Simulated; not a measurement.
# Fe2In4O8, PBE: a self-consistent calculation at fixed positions

Program: an electronic-structure code (development build), plane waves with its own PAW datasets. The cell is disordered. It was generated, and needn't be a real material.

## Input

Lengths are in Å, energies in eV and positions fractional. Keys for the starting density, mixing and convergence are left out.

```yaml
crystal:
  lattice:
    - [5.998533, 1.334788, -0.134733]
    - [-0.03154, 5.49804, 0.575687]
    - [0.299666, 0.453966, 5.817249]
  atoms:
    - { symbol: Fe, position: [0.005523, 0.06219, 0.221408] }
    - { symbol: Fe, position: [0.616761, 0.395549, 0.088337] }
    - { symbol: In, position: [0.287361, 0.285852, 0.813527] }
    - { symbol: In, position: [0.161927, 0.552841, 0.191964] }
    - { symbol: In, position: [0.474339, 0.888071, 0.186964] }
    - { symbol: In, position: [0.400584, 0.781158, 0.702623] }
    - { symbol: O, position: [0.792101, 0.608365, 0.66902] }
    - { symbol: O, position: [0.897535, 0.260287, 0.833921] }
    - { symbol: O, position: [0.479072, 0.452837, 0.471674] }
    - { symbol: O, position: [0.752529, 0.224252, 0.493358] }
    - { symbol: O, position: [0.797069, 0.608767, 0.348708] }
    - { symbol: O, position: [0.002658, 0.353162, 0.532943] }
    - { symbol: O, position: [0.014965, 0.001988, 0.62814] }
    - { symbol: O, position: [0.348982, 0.179311, 0.439243] }
kpoints:
  mp_grid: { grid: [3, 4, 3], shift: [0.0, 0.5, 0.5] }
magnetization:
  spin_polarized: false
scf:
  occupations: { method: fermi_dirac }
  lower_state_search: "off"
hamiltonian:
  pseudopotentials: { kind: paw }
  xc: pbe
basis:
  ecutwfc: 420
```

## Result

- Free energy: -35859.3056 eV per cell, -2561.3790 eV per atom (its zero depends on the PAW datasets)
- Energy extrapolated to zero smearing: -35859.0151 eV per cell
- Valence electrons: 132
- k-points at the start of the run: 18
- Spin: not polarised

Electrons near each atom are the smooth valence density's integral over a sphere (radii in Å: Fe 1.40, In 1.40, O 0.95). The spheres may overlap, only waves up to 11 Å⁻¹ are summed, and the values aren't ionic charges.

| Atom | Electrons |
|---|---|
| Fe 1 | 15.13 |
| Fe 2 | 15.19 |
| In 3 | 11.47 |
| In 4 | 11.45 |
| In 5 | 11.46 |
| In 6 | 11.41 |
| O 7 | 5.31 |
| O 8 | 5.35 |
| O 9 | 5.45 |
| O 10 | 5.29 |
| O 11 | 5.40 |
| O 12 | 5.39 |
| O 13 | 5.34 |
| O 14 | 5.48 |

Long-wave Fourier components of the smooth valence density, as its integral over the cell times exp(-iG·r), in electrons:

| h k l | d, Å | Re | Im |
|---|---|---|---|
| 1 0 0 | 6.012 | -2.94 | -5.33 |
| 0 0 1 | 5.746 | -4.36 | -14.5 |
| 0 1 0 | 5.323 | -8.86 | -18.3 |
| 1 1 0 | 4.462 | 13.6 | -20.0 |
| 0 1 1 | 4.299 | -1.24 | -4.41 |
| 1 0 1 | 4.170 | -1.87 | -4.87 |
| 1 0 -1 | 4.138 | -11.5 | 1.15 |
| 1 1 1 | 3.818 | 12.2 | -4.74 |
| 1 -1 0 | 3.635 | 7.34 | 1.82 |
| 0 1 -1 | 3.603 | -4.32 | 0.60 |
| 1 1 -1 | 3.289 | 0.89 | 12.0 |
| 1 -1 -1 | 3.245 | 1.34 | -1.60 |
| 2 0 0 | 3.006 | 12.8 | 7.38 |
| 1 -1 1 | 2.924 | -5.48 | -0.39 |

This state isn't known to be the ground state.
